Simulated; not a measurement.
# SrNb3O5, r2SCAN: a self-consistent calculation at fixed positions

Program: an electronic-structure code (development build), plane waves with its own PAW datasets. The system is an isolated atom, molecule or cluster in a periodic box.

## Input

Lengths are in Å, energies in eV and positions fractional. Keys for the starting density, mixing and convergence are left out.

```yaml
crystal:
  lattice:
    - [14.925684, 0.0, 0.0]
    - [0.0, 13.698592, 0.0]
    - [0.0, 0.0, 14.804122]
  atoms:
    - { symbol: Sr, position: [0.439356821, 0.57279173, 0.503213285] }
    - { symbol: Nb, position: [0.449412405, 0.381844842, 0.3571335] }
    - { symbol: O, position: [0.491755951, 0.369138934, 0.482657037] }
    - { symbol: Nb, position: [0.528477089, 0.369092079, 0.603752697] }
    - { symbol: O, position: [0.599530145, 0.498588473, 0.581703011] }
    - { symbol: O, position: [0.421763143, 0.443956086, 0.658470685] }
    - { symbol: Nb, position: [0.661252259, 0.630907921, 0.570513719] }
    - { symbol: O, position: [0.505080002, 0.50732908, 0.341529315] }
    - { symbol: O, position: [0.338747741, 0.439372762, 0.397227294] }
kpoints:
  mp_grid: { grid: [1, 1, 1], shift: [0.0, 0.0, 0.0] }
magnetization:
  spin_polarized: false
scf:
  occupations: { method: fermi_dirac }
  lower_state_search: "off"
hamiltonian:
  pseudopotentials: { kind: paw }
  xc: r2scan
total_charge: 1
basis:
  ecutwfc: 500
```

## Result

- Free energy: -20076.3080 eV per cell, -2230.7009 eV per atom (its zero depends on the PAW datasets)
- Energy extrapolated to zero smearing: -20076.1590 eV per cell
- Valence electrons: 78
- k-points at the start of the run: 1
- Spin: not polarised

Electrons near each atom are the smooth valence density's integral over a sphere (radii in Å: Sr 1.40, Nb 1.40, O 0.95). The spheres may overlap, only waves up to 11 Å⁻¹ are summed, and the values aren't ionic charges.

| Atom | Electrons |
|---|---|
| Sr 1 | 7.89 |
| Nb 2 | 11.63 |
| O 3 | 5.78 |
| Nb 4 | 11.43 |
| O 5 | 5.62 |
| O 6 | 5.46 |
| Nb 7 | 10.99 |
| O 8 | 5.56 |
| O 9 | 5.55 |

Long-wave Fourier components of the smooth valence density, as its integral over the cell times exp(-iG·r), in electrons:

| h k l | d, Å | Re | Im |
|---|---|---|---|
| 1 0 0 | 14.926 | -64.2 | 0.73 |
| 0 0 1 | 14.804 | -60.2 | 2.04 |
| 0 1 0 | 13.699 | -61.6 | -12.5 |
| 1 0 1 | 10.511 | 38.5 | -2.98 |
| 1 0 -1 | 10.511 | 59.5 | -1.92 |
| 1 1 0 | 10.092 | 40.6 | 15.9 |
| 1 -1 0 | 10.092 | 60.8 | -13.4 |
| 0 1 1 | 10.055 | 42.7 | 6.81 |
| 0 1 -1 | 10.055 | 51.6 | 7.91 |
| 1 1 1 | 8.339 | -20.8 | -9.45 |
| 1 1 -1 | 8.339 | -40.4 | -8.88 |
| 1 -1 1 | 8.339 | -40.3 | 9.70 |
| 1 -1 -1 | 8.339 | -51.9 | 10.4 |
| 2 0 0 | 7.463 | 34.7 | 2.93 |

This state isn't known to be the ground state.
